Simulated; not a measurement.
# Nb, r2SCAN: a self-consistent calculation at fixed positions

Program: an electronic-structure code (development build), plane waves with its own PAW datasets. The cell is a known structure type with other elements put in, then strained and with its atoms displaced. It was generated, and needn't be a real material.

## Input

Lengths are in Å, energies in eV and positions fractional. Keys for the starting density, mixing and convergence are left out.

```yaml
crystal:
  lattice:
    - [-1.698564, 1.638697, 1.642476]
    - [1.583107, -1.692329, 1.580651]
    - [1.679543, 1.673308, -1.696108]
  atoms:
    - { symbol: Nb, position: [0.938322, 0.001008, 0.005617] }
kpoints:
  mp_grid: { grid: [8, 8, 8], shift: [0.0, 0.0, 0.0] }
magnetization:
  spin_polarized: false
scf:
  occupations: { method: fermi_dirac }
  lower_state_search: "off"
hamiltonian:
  pseudopotentials: { kind: paw }
  xc: r2scan
basis:
  ecutwfc: 500
```

## Result

- Free energy: -4563.6531 eV per cell, -4563.6531 eV per atom (its zero depends on the PAW datasets)
- Energy extrapolated to zero smearing: -4563.6338 eV per cell
- Valence electrons: 13
- k-points at the start of the run: 260
- Spin: not polarised

Electrons near each atom are the smooth valence density's integral over a sphere (radii in Å: Nb 1.40). The spheres may overlap, only waves up to 11 Å⁻¹ are summed, and the values aren't ionic charges.

| Atom | Electrons |
|---|---|
| Nb 1 | 11.58 |

Long-wave Fourier components of the smooth valence density, as its integral over the cell times exp(-iG·r), in electrons:

| h k l | d, Å | Re | Im |
|---|---|---|---|
| 1 0 -1 | 2.374 | 4.55 | 2.05 |
| 0 1 -1 | 2.346 | 4.88 | 0.14 |
| 1 -1 0 | 2.337 | 4.47 | 1.86 |
| 0 0 1 | 2.306 | 4.72 | -0.17 |
| 1 0 0 | 2.269 | 4.26 | 1.74 |
| 0 1 0 | 2.211 | 4.39 | -0.03 |
| 1 -1 1 | 1.655 | 2.24 | 0.84 |
| 1 -1 -1 | 1.628 | 2.08 | 0.95 |
| 1 1 -1 | 1.608 | 2.02 | 0.90 |
| 0 1 -2 | 1.367 | 1.26 | 0.08 |
| 1 1 -2 | 1.367 | 1.16 | 0.56 |
| 1 0 -2 | 1.365 | 1.13 | 0.56 |
| 2 -1 -1 | 1.362 | 0.87 | 0.93 |
| 2 -1 0 | 1.348 | 0.84 | 0.83 |

This state isn't known to be the ground state.
